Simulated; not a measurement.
# Hg5P3, PBE: a self-consistent calculation at fixed positions

Program: an electronic-structure code (development build), plane waves with its own PAW datasets. The cell is a slab in vacuum. It was generated, and needn't be a real material.

## Input

Lengths are in Å, energies in eV and positions fractional. Keys for the starting density, mixing and convergence are left out.

```yaml
crystal:
  lattice:
    - [9.682709, 0.0, 0.0]
    - [-1.522284, 5.173987, 0.0]
    - [0.0, 0.0, 11.470046]
  atoms:
    - { symbol: Hg, position: [0.699609, 0.936485, 0.120863] }
    - { symbol: Hg, position: [0.184393, 0.163141, 0.033878] }
    - { symbol: Hg, position: [0.939456, 0.490753, 0.074353] }
    - { symbol: P, position: [0.500008, 0.697841, 0.187613] }
    - { symbol: P, position: [0.206746, 0.063972, 0.207644] }
    - { symbol: P, position: [0.852052, 0.238309, 0.200149] }
    - { symbol: Hg, position: [0.368578, 0.909422, 0.123143] }
    - { symbol: Hg, position: [0.519714, 0.479689, 0.034839] }
kpoints:
  mp_grid: { grid: [2, 4, 1], shift: [0.0, 0.0, 0.0] }
magnetization:
  spin_polarized: false
scf:
  occupations: { method: fermi_dirac }
  lower_state_search: "off"
hamiltonian:
  pseudopotentials: { kind: paw }
  xc: pbe
basis:
  ecutwfc: 420
```

## Result

- Free energy: -71321.0142 eV per cell, -8915.1268 eV per atom (its zero depends on the PAW datasets)
- Energy extrapolated to zero smearing: -71320.9058 eV per cell
- Valence electrons: 115
- k-points at the start of the run: 6
- Spin: not polarised

Electrons near each atom are the smooth valence density's integral over a sphere (radii in Å: Hg 1.40, P 1.39). The spheres may overlap, only waves up to 11 Å⁻¹ are summed, and the values aren't ionic charges.

| Atom | Electrons |
|---|---|
| Hg 1 | 19.18 |
| Hg 2 | 18.82 |
| Hg 3 | 18.84 |
| P 4 | 5.82 |
| P 5 | 5.05 |
| P 6 | 5.65 |
| Hg 7 | 19.15 |
| Hg 8 | 18.80 |

Long-wave Fourier components of the smooth valence density, as its integral over the cell times exp(-iG·r), in electrons:

| h k l | d, Å | Re | Im |
|---|---|---|---|
| 0 0 1 | 11.470 | 86.9 | -57.0 |
| 1 0 0 | 9.289 | -12.9 | -4.63 |
| 1 0 1 | 7.219 | -7.05 | 2.48 |
| 1 0 -1 | 7.219 | -10.8 | -12.7 |
| 0 0 2 | 5.735 | 33.9 | -69.9 |
| 1 -1 0 | 5.185 | 2.86 | 3.64 |
| 0 1 0 | 5.174 | 7.18 | -3.64 |
| 1 0 2 | 4.880 | 2.66 | 1.77 |
| 1 0 -2 | 4.880 | -3.34 | -16.0 |
| 1 -1 1 | 4.725 | 14.4 | 8.86 |
| 1 -1 -1 | 4.725 | 0.19 | -10.2 |
| 0 1 1 | 4.716 | 4.25 | -18.8 |
| 0 1 -1 | 4.716 | -5.94 | 7.08 |
| 2 0 0 | 4.644 | 1.68 | 3.30 |

This state isn't known to be the ground state.
